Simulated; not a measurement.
# PbCu6O8, PBE: a self-consistent calculation at fixed positions

Program: an electronic-structure code (development build), plane waves with its own PAW datasets. The cell is strained, with displaced atoms. It was generated, and needn't be a real material.

## Input

Lengths are in Å, energies in eV and positions fractional. Keys for the starting density, mixing and convergence are left out.

```yaml
crystal:
  lattice:
    - [0.073189, 4.797027, 4.783587]
    - [4.787643, 0.006759, 4.850017]
    - [4.680677, 4.756491, 0.113724]
  atoms:
    - { symbol: Pb, position: [0.001198, 0.010643, 0.986574] }
    - { symbol: Cu, position: [0.968993, 0.005128, 0.472094] }
    - { symbol: Cu, position: [0.513259, 0.502052, 0.005539] }
    - { symbol: Cu, position: [0.507267, 0.024038, 0.009083] }
    - { symbol: Cu, position: [0.004299, 0.50156, 0.470571] }
    - { symbol: Cu, position: [0.474535, 0.021651, 0.523078] }
    - { symbol: Cu, position: [0.017791, 0.499027, 0.002122] }
    - { symbol: O, position: [0.189304, 0.156957, 0.11926] }
    - { symbol: O, position: [0.456548, 0.856718, 0.878663] }
    - { symbol: O, position: [0.140569, 0.152528, 0.543957] }
    - { symbol: O, position: [0.833756, 0.442844, 0.843194] }
    - { symbol: O, position: [0.582097, 0.147857, 0.126962] }
    - { symbol: O, position: [0.858916, 0.839548, 0.897688] }
    - { symbol: O, position: [0.119603, 0.538903, 0.164336] }
    - { symbol: O, position: [0.871717, 0.859544, 0.436271] }
kpoints:
  mp_grid: { grid: [4, 3, 4], shift: [0.0, 0.0, 0.5] }
magnetization:
  spin_polarized: false
scf:
  occupations: { method: fermi_dirac }
  lower_state_search: "off"
hamiltonian:
  pseudopotentials: { kind: paw }
  xc: pbe
basis:
  ecutwfc: 420
```

## Result

- Free energy: -56182.9922 eV per cell, -3745.5328 eV per atom (its zero depends on the PAW datasets)
- Energy extrapolated to zero smearing: -56182.8846 eV per cell
- Valence electrons: 176
- k-points at the start of the run: 24
- Spin: not polarised

Electrons near each atom are the smooth valence density's integral over a sphere (radii in Å: Pb 1.40, Cu 1.40, O 0.95). The spheres may overlap, only waves up to 11 Å⁻¹ are summed, and the values aren't ionic charges.

| Atom | Electrons |
|---|---|
| Pb 1 | 11.91 |
| Cu 2 | 19.43 |
| Cu 3 | 18.99 |
| Cu 4 | 19.75 |
| Cu 5 | 19.39 |
| Cu 6 | 18.64 |
| Cu 7 | 19.30 |
| O 8 | 5.67 |
| O 9 | 5.56 |
| O 10 | 5.58 |
| O 11 | 5.62 |
| O 12 | 5.67 |
| O 13 | 5.60 |
| O 14 | 5.77 |
| O 15 | 5.77 |

Long-wave Fourier components of the smooth valence density, as the integral over the cell of the density times exp(-iG·r), in electrons:

| h k l | d, Å | Re | Im |
|---|---|---|---|
| 1 1 1 | 5.551 | 20.1 | 1.18 |
| 0 1 0 | 5.541 | 19.8 | -6.83 |
| 1 0 0 | 5.437 | 20.6 | 1.46 |
| 0 0 1 | 5.376 | 23.6 | -5.90 |
| 1 0 1 | 4.773 | -35.2 | -5.62 |
| 1 1 0 | 4.757 | -36.5 | 5.97 |
| 0 1 1 | 4.695 | -31.6 | 2.75 |
| 1 2 1 | 3.407 | -16.8 | -7.11 |
| 2 1 1 | 3.387 | -16.2 | 2.96 |
| 1 -1 0 | 3.360 | -18.6 | -2.59 |
| 0 1 -1 | 3.353 | -18.8 | -2.39 |
| 1 1 2 | 3.335 | -19.6 | 13.1 |
| 1 0 -1 | 3.280 | -21.0 | 8.14 |
| 2 2 1 | 2.903 | -2.11 | -21.6 |

This state isn't known to be the ground state.
